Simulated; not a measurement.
# Sr2F2Bi2S4, a composed functional: a self-consistent calculation at fixed positions

Program: an electronic-structure code (development build), plane waves with its own PAW datasets. The cell is a slab in vacuum. It was generated, and needn't be a real material.

## Input

Lengths are in Å, energies in eV and positions fractional. Keys for the starting density, mixing and convergence are left out.

```yaml
crystal:
  lattice:
    - [4.076226, 0.0, 0.0]
    - [-0.016961, 13.704242, 0.0]
    - [0.0, 0.0, 11.055233]
  atoms:
    - { symbol: Sr, position: [0.280152, 0.097779, 0.091886] }
    - { symbol: Sr, position: [0.731068, 0.892823, 0.274386] }
    - { symbol: F, position: [0.23829, 0.995208, 0.274709] }
    - { symbol: F, position: [0.748786, 0.999721, 0.089554] }
    - { symbol: Bi, position: [0.256453, 0.627705, 0.083189] }
    - { symbol: Bi, position: [0.714118, 0.378068, 0.278056] }
    - { symbol: S, position: [0.243518, 0.381062, 0.08411] }
    - { symbol: S, position: [0.707108, 0.623509, 0.265234] }
    - { symbol: S, position: [0.237766, 0.813014, 0.0987] }
    - { symbol: S, position: [0.724855, 0.171114, 0.278264] }
kpoints:
  mp_grid: { grid: [5, 2, 1], shift: [0.0, 0.0, 0.0] }
magnetization:
  spin_polarized: false
scf:
  occupations: { method: gaussian, width: 0.1962 }
  lower_state_search: "off"
hamiltonian:
  pseudopotentials: { kind: paw }
  xc: { exchange: r2scan, correlation: pbe }
basis:
  ecutwfc: 500
```

## Result

- Free energy: -37179.1535 eV per cell, -3717.9154 eV per atom (its zero depends on the PAW datasets)
- Energy extrapolated to zero smearing: -37179.1519 eV per cell
- Valence electrons: 88
- k-points at the start of the run: 6
- Spin: not polarised

Electrons near each atom are the smooth valence density's integral over a sphere (radii in Å: Sr 1.40, F 0.96, Bi 1.40, S 1.32). The spheres may overlap, only waves up to 11 Å⁻¹ are summed, and the values aren't ionic charges.

| Atom | Electrons |
|---|---|
| Sr 1 | 8.00 |
| Sr 2 | 7.98 |
| F 3 | 6.75 |
| F 4 | 6.76 |
| Bi 5 | 12.58 |
| Bi 6 | 12.48 |
| S 7 | 5.07 |
| S 8 | 5.13 |
| S 9 | 5.30 |
| S 10 | 5.17 |

Long-wave Fourier components of the smooth valence density, as the integral over the cell of the density times exp(-iG·r), in electrons:

| h k l | d, Å | Re | Im |
|---|---|---|---|
| 0 1 0 | 13.704 | 5.30 | 1.35 |
| 0 0 1 | 11.055 | 29.0 | -63.3 |
| 0 1 1 | 8.604 | -0.11 | 1.90 |
| 0 1 -1 | 8.604 | 2.97 | 11.5 |
| 0 2 0 | 6.852 | 12.0 | -0.03 |
| 0 2 1 | 5.824 | 8.92 | -19.8 |
| 0 2 -1 | 5.824 | -0.89 | -1.79 |
| 0 0 2 | 5.528 | -18.4 | -21.3 |
| 0 1 2 | 5.126 | 4.29 | 3.85 |
| 0 1 -2 | 5.126 | -9.55 | 8.30 |
| 0 3 0 | 4.568 | 20.5 | -2.09 |
| 0 2 2 | 4.302 | -14.8 | -16.6 |
| 0 2 -2 | 4.302 | 8.79 | -10.4 |
| 0 3 1 | 4.222 | 7.80 | -17.2 |

This state isn't known to be the ground state.
